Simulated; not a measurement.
# S7As2Bi2, PBE: a self-consistent calculation at fixed positions

Program: an electronic-structure code (development build), plane waves with its own PAW datasets. The cell is a known structure type with other elements put in, at an estimated volume. It was generated, and needn't be a real material.

## Input

Lengths are in Å, energies in eV and positions fractional. Keys for the starting density, mixing and convergence are left out.

```yaml
crystal:
  lattice:
    - [0.0, 5.934341, 0.0]
    - [5.543776, -2.967171, 0.0]
    - [1.979699, 0.0, -8.041709]
  atoms:
    - { symbol: S, position: [0.7886, 0.0526, 0.7638] }
    - { symbol: S, position: [0.736, 0.9474, 0.2362] }
    - { symbol: S, position: [0.6253, 0.5186, 0.6437] }
    - { symbol: S, position: [0.1067, 0.4814, 0.3563] }
    - { symbol: As, position: [0.9208, 0.8262, 0.7056] }
    - { symbol: As, position: [0.0946, 0.1738, 0.2944] }
    - { symbol: Bi, position: [0.2092, 0.4184, 0.8025] }
    - { symbol: Bi, position: [0.7908, 0.5816, 0.1975] }
    - { symbol: S, position: [0.1217, 0.7466, 0.8926] }
    - { symbol: S, position: [0.3751, 0.2534, 0.1074] }
    - { symbol: S, position: [0.2188, 0.0, 0.5] }
kpoints:
  mp_grid: { grid: [4, 4, 3], shift: [0.0, 0.5, 0.0] }
magnetization:
  spin_polarized: false
scf:
  occupations: { method: cold, width: 0.0303 }
  lower_state_search: "off"
hamiltonian:
  pseudopotentials: { kind: paw }
  xc: pbe
basis:
  ecutwfc: 420
```

## Result

- Free energy: -40816.1697 eV per cell, -3710.5609 eV per atom (its zero depends on the PAW datasets)
- Energy extrapolated to zero smearing: -40816.1692 eV per cell
- Valence electrons: 102
- k-points at the start of the run: 16
- Spin: not polarised

Electrons near each atom are the smooth valence density's integral over a sphere (radii in Å: S 1.32, As 1.40, Bi 1.40). The spheres may overlap, only waves up to 11 Å⁻¹ are summed, and the values aren't ionic charges.

| Atom | Electrons |
|---|---|
| S 1 | 5.52 |
| S 2 | 5.52 |
| S 3 | 5.51 |
| S 4 | 5.51 |
| As 5 | 15.10 |
| As 6 | 15.10 |
| Bi 7 | 12.84 |
| Bi 8 | 12.84 |
| S 9 | 5.52 |
| S 10 | 5.52 |
| S 11 | 5.54 |

Long-wave Fourier components of the smooth valence density, as its integral over the cell times exp(-iG·r), in electrons:

| h k l | d, Å | Re | Im |
|---|---|---|---|
| 0 0 1 | 8.042 | -1.73 | 0.00 |
| 0 1 0 | 5.383 | -4.79 | 0.00 |
| 1 0 0 | 5.197 | 29.5 | -2.41 |
| 1 -1 0 | 5.197 | 29.5 | -2.41 |
| 0 1 1 | 5.068 | -22.3 | 0.00 |
| 1 0 1 | 4.614 | -1.28 | 1.03 |
| 1 -1 -1 | 4.614 | -1.28 | 1.03 |
| 1 0 -1 | 4.152 | -7.69 | -0.59 |
| 1 -1 1 | 4.152 | -7.69 | -0.59 |
| 0 1 -1 | 4.048 | 6.31 | 0.00 |
| 0 0 2 | 4.021 | -39.3 | 0.00 |
| 0 1 2 | 3.669 | 13.4 | 0.00 |
| 1 0 2 | 3.374 | 1.49 | -0.61 |
| 1 -1 -2 | 3.374 | 1.49 | -0.61 |

This state isn't known to be the ground state.
